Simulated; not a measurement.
# Si2Tm, a composed functional: a self-consistent calculation at fixed positions

Program: an electronic-structure code (development build), plane waves with its own PAW datasets. The cell is strained, with displaced atoms. It was generated, and needn't be a real material.

## Input

Lengths are in Å, energies in eV and positions fractional. Keys for the starting density, mixing and convergence are left out.

```yaml
crystal:
  lattice:
    - [3.761636, 0.056959, -0.078094]
    - [-1.83149, 3.229716, 0.052078]
    - [-0.084533, 0.016287, 4.17347]
  atoms:
    - { symbol: Si, position: [0.330641, 0.694313, 0.489279] }
    - { symbol: Si, position: [0.687597, 0.322716, 0.507856] }
    - { symbol: Tm, position: [0.00912, 0.035564, 0.98839] }
kpoints:
  mp_grid: { grid: [6, 6, 4], shift: [0.0, 0.5, 0.0] }
magnetization:
  spin_polarized: false
scf:
  occupations: { method: fermi_dirac, width: 0.0203 }
  lower_state_search: "off"
hamiltonian:
  pseudopotentials: { kind: paw }
  xc: { exchange: slater, correlation: none }
basis:
  ecutwfc: 420
```

## Result

- Free energy: -13650.2360 eV per cell, -4550.0787 eV per atom (its zero depends on the PAW datasets)
- Energy extrapolated to zero smearing: -13650.2277 eV per cell
- Valence electrons: 31
- k-points at the start of the run: 72
- Spin: not polarised

Electrons near each atom are the smooth valence density's integral over a sphere (radii in Å: Si 1.40, Tm 1.40). The spheres may overlap, only waves up to 11 Å⁻¹ are summed, and the values aren't ionic charges.

| Atom | Electrons |
|---|---|
| Si 1 | 4.04 |
| Si 2 | 4.04 |
| Tm 3 | 21.06 |

Long-wave Fourier components of the smooth valence density, as its integral over the cell times exp(-iG·r), in electrons:

| h k l | d, Å | Re | Im |
|---|---|---|---|
| 0 0 1 | 4.171 | 14.2 | 1.32 |
| 1 0 0 | 3.299 | 15.4 | -0.88 |
| 0 1 0 | 3.257 | 15.0 | -3.61 |
| 1 -1 0 | 3.213 | 14.3 | 2.73 |
| 1 0 -1 | 2.628 | 15.0 | -1.93 |
| 1 -1 -1 | 2.595 | 15.1 | 1.32 |
| 0 1 1 | 2.578 | 14.7 | -2.16 |
| 0 1 -1 | 2.556 | 13.9 | -4.17 |
| 1 0 1 | 2.548 | 14.6 | 0.20 |
| 1 -1 1 | 2.498 | 14.3 | 3.30 |
| 0 0 2 | 2.085 | 12.1 | 1.74 |
| 1 1 0 | 1.905 | 10.4 | -3.04 |
| 2 -1 0 | 1.879 | 10.6 | 1.19 |
| 1 -2 0 | 1.856 | 9.70 | 4.05 |

This state isn't known to be the ground state.
